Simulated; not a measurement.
# IAs4O6K, a composed functional: a self-consistent calculation at fixed positions

Program: an electronic-structure code (development build), plane waves with its own PAW datasets. The cell is strained, with displaced atoms. It was generated, and needn't be a real material.

## Input

Lengths are in Å, energies in eV and positions fractional. Keys for the starting density, mixing and convergence are left out.

```yaml
crystal:
  lattice:
    - [2.854915, 4.542155, 0.079058]
    - [-2.735243, 4.473062, 0.100468]
    - [-0.037202, 0.180099, 9.395234]
  atoms:
    - { symbol: I, position: [0.994754, 0.018623, 0.007812] }
    - { symbol: As, position: [0.328613, 0.336598, 0.236041] }
    - { symbol: As, position: [0.726366, 0.654752, 0.238122] }
    - { symbol: As, position: [0.326766, 0.313678, 0.787585] }
    - { symbol: As, position: [0.685793, 0.626896, 0.778405] }
    - { symbol: O, position: [0.538939, 0.460397, 0.32081] }
    - { symbol: O, position: [0.504377, 0.001271, 0.320434] }
    - { symbol: O, position: [0.011271, 0.477031, 0.319654] }
    - { symbol: O, position: [0.006967, 0.520962, 0.693279] }
    - { symbol: O, position: [0.5069, 0.03138, 0.693319] }
    - { symbol: O, position: [0.478415, 0.495981, 0.669711] }
    - { symbol: K, position: [0.964577, 0.011529, 0.507908] }
kpoints:
  mp_grid: { grid: [4, 4, 2], shift: [0.5, 0.5, 0.0] }
magnetization:
  spin_polarized: false
scf:
  occupations: { method: fermi_dirac }
  lower_state_search: "off"
hamiltonian:
  pseudopotentials: { kind: paw }
  xc: { exchange: r2scan, correlation: pbesol }
basis:
  ecutwfc: 500
```

## Result

- Free energy: -31981.9415 eV per cell, -2665.1618 eV per atom (its zero depends on the PAW datasets)
- Energy extrapolated to zero smearing: -31981.9415 eV per cell
- Valence electrons: 122
- k-points at the start of the run: 16
- Spin: not polarised

Electrons near each atom are the smooth valence density's integral over a sphere (radii in Å: I 1.40, As 1.40, O 0.95, K 1.40). The spheres may overlap, only waves up to 11 Å⁻¹ are summed, and the values aren't ionic charges.

| Atom | Electrons |
|---|---|
| I 1 | 15.10 |
| As 2 | 15.57 |
| As 3 | 15.50 |
| As 4 | 15.50 |
| As 5 | 14.62 |
| O 6 | 5.85 |
| O 7 | 5.85 |
| O 8 | 6.11 |
| O 9 | 5.88 |
| O 10 | 5.88 |
| O 11 | 5.76 |
| K 12 | 7.79 |

Long-wave Fourier components of the smooth valence density, as the integral over the cell of the density times exp(-iG·r), in electrons:

| h k l | d, Å | Re | Im |
|---|---|---|---|
| 0 0 1 | 9.389 | 1.62 | -0.66 |
| 1 0 0 | 4.805 | -8.80 | 4.00 |
| 0 1 0 | 4.695 | -16.9 | -7.61 |
| 0 0 2 | 4.695 | -47.0 | 4.60 |
| 1 1 0 | 4.504 | -17.8 | 3.20 |
| 1 0 1 | 4.301 | 11.0 | -4.48 |
| 1 0 -1 | 4.254 | 6.31 | 1.12 |
| 0 1 1 | 4.246 | 7.72 | -1.42 |
| 0 1 -1 | 4.154 | 6.88 | -0.85 |
| 1 1 1 | 4.125 | 6.60 | -0.42 |
| 1 1 -1 | 4.000 | 4.78 | -4.71 |
| 1 0 2 | 3.381 | 36.3 | -4.52 |
| 0 1 2 | 3.366 | 46.2 | -2.05 |
| 1 0 -2 | 3.335 | 36.6 | 3.22 |

This state isn't known to be the ground state.
